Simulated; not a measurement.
# Rb2Na2S2, PBE: a self-consistent calculation at fixed positions

Program: an electronic-structure code (development build), plane waves with its own PAW datasets. The cell is strained, with displaced atoms. It was generated, and needn't be a real material.

## Input

Lengths are in Å, energies in eV and positions fractional. Keys for the starting density, mixing and convergence are left out.

```yaml
crystal:
  lattice:
    - [4.900778, 0.006042, -0.018034]
    - [0.006042, 4.735601, 0.0218]
    - [-0.029028, 0.035091, 7.673561]
  atoms:
    - { symbol: Rb, position: [0.998276, 0.518205, 0.676136] }
    - { symbol: Rb, position: [0.509665, 0.05255, 0.33452] }
    - { symbol: Na, position: [0.907565, 0.960764, 0.989573] }
    - { symbol: Na, position: [0.477241, 0.513752, 0.024927] }
    - { symbol: S, position: [0.964306, 0.488123, 0.159261] }
    - { symbol: S, position: [0.471124, 0.039962, 0.768407] }
kpoints:
  mp_grid: { grid: [4, 4, 3], shift: [0.5, 0.5, 0.0] }
magnetization:
  spin_polarized: false
scf:
  occupations: { method: fermi_dirac }
  lower_state_search: "off"
hamiltonian:
  pseudopotentials: { kind: paw }
  xc: pbe
basis:
  ecutwfc: 420
```

## Result

- Free energy: -11317.5679 eV per cell, -1886.2613 eV per atom (its zero depends on the PAW datasets)
- Energy extrapolated to zero smearing: -11317.5679 eV per cell
- Valence electrons: 48
- k-points at the start of the run: 24
- Spin: not polarised

Electrons near each atom are the smooth valence density's integral over a sphere (radii in Å: Rb 1.40, Na 1.40, S 1.32). The spheres may overlap, only waves up to 11 Å⁻¹ are summed, and the values aren't ionic charges.

| Atom | Electrons |
|---|---|
| Rb 1 | 7.46 |
| Rb 2 | 7.46 |
| Na 3 | 8.37 |
| Na 4 | 8.36 |
| S 5 | 5.30 |
| S 6 | 5.23 |

Long-wave Fourier components of the smooth valence density, as the integral over the cell of the density times exp(-iG·r), in electrons:

| h k l | d, Å | Re | Im |
|---|---|---|---|
| 0 0 1 | 7.673 | 13.0 | 0.42 |
| 1 0 0 | 4.901 | -1.20 | 3.82 |
| 0 1 0 | 4.735 | -0.65 | -0.28 |
| 1 0 -1 | 4.144 | -0.36 | -0.83 |
| 1 0 1 | 4.116 | 2.32 | 7.29 |
| 0 1 1 | 4.046 | -3.47 | 2.13 |
| 0 1 -1 | 4.013 | -0.63 | 3.39 |
| 0 0 2 | 3.837 | 2.81 | -3.56 |
| 1 1 0 | 3.410 | -4.07 | 7.12 |
| 1 -1 0 | 3.401 | -2.33 | 0.09 |
| 1 -1 -1 | 3.123 | 14.8 | 5.23 |
| 1 1 1 | 3.118 | 13.3 | 2.21 |
| 1 1 -1 | 3.114 | 13.6 | 5.52 |
| 1 -1 1 | 3.096 | 15.5 | 3.16 |

This state isn't known to be the ground state.
